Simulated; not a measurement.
# N, HSE06: a self-consistent calculation at fixed positions

Program: an electronic-structure code (development build), plane waves with its own PAW datasets. The system is an isolated atom, molecule or cluster in a periodic box.

## Input

Lengths are in Å, energies in eV and positions fractional. Keys for the starting density, mixing and convergence are left out.

```yaml
crystal:
  lattice:
    - [9.077808, 0.0, 0.0]
    - [0.0, 8.818395, 0.0]
    - [0.0, 0.0, 9.231192]
  atoms:
    - { symbol: "N", position: [0.5, 0.5, 0.5], spin: 3.0 }
kpoints:
  mp_grid: { grid: [1, 1, 1], shift: [0, 0, 0] }
magnetization:
  spin_polarized: true
scf:
  occupations: { method: fermi_dirac }
hamiltonian:
  pseudopotentials: { kind: paw }
  xc: hse06
basis:
  ecutwfc: 420
```

## Result

- Free energy: -378.9377 eV per cell, -378.9377 eV per atom (its zero depends on the PAW datasets)
- Valence electrons: 5
- k-points at the start of the run: 1
- Spin: collinear
- Total spin moment of the cell: about 3.0 μB

Electrons near each atom are the smooth valence density's integral over a sphere (radii in Å: N 1.02). The spheres may overlap, only waves up to 11 Å⁻¹ are summed, and the values aren't ionic charges. The spin moments are the program's own, from other spheres that don't overlap.

| Atom | Electrons | Spin moment, μB |
|---|---|---|
| N 1 | 4.05 | 3.00 |

Long-wave Fourier components of the smooth valence density, as its integral over the cell times exp(-iG·r), in electrons:

| h k l | d, Å | Re | Im |
|---|---|---|---|
| 0 0 1 | 9.231 | -4.74 | 0.00 |
| 1 0 0 | 9.078 | -4.74 | 0.00 |
| 0 1 0 | 8.818 | -4.72 | 0.00 |
| 1 0 1 | 6.473 | 4.50 | 0.00 |
| 1 0 -1 | 6.473 | 4.50 | 0.00 |
| 0 1 1 | 6.377 | 4.49 | 0.00 |
| 0 1 -1 | 6.377 | 4.49 | 0.00 |
| 1 1 0 | 6.325 | 4.48 | 0.00 |
| 1 -1 0 | 6.325 | 4.48 | 0.00 |
| 1 1 1 | 5.218 | -4.26 | 0.00 |
| 1 1 -1 | 5.218 | -4.26 | 0.00 |
| 1 -1 1 | 5.218 | -4.26 | 0.00 |
| 1 -1 -1 | 5.218 | -4.26 | 0.00 |
| 0 0 2 | 4.616 | 4.08 | 0.00 |

This state isn't known to be the ground state.
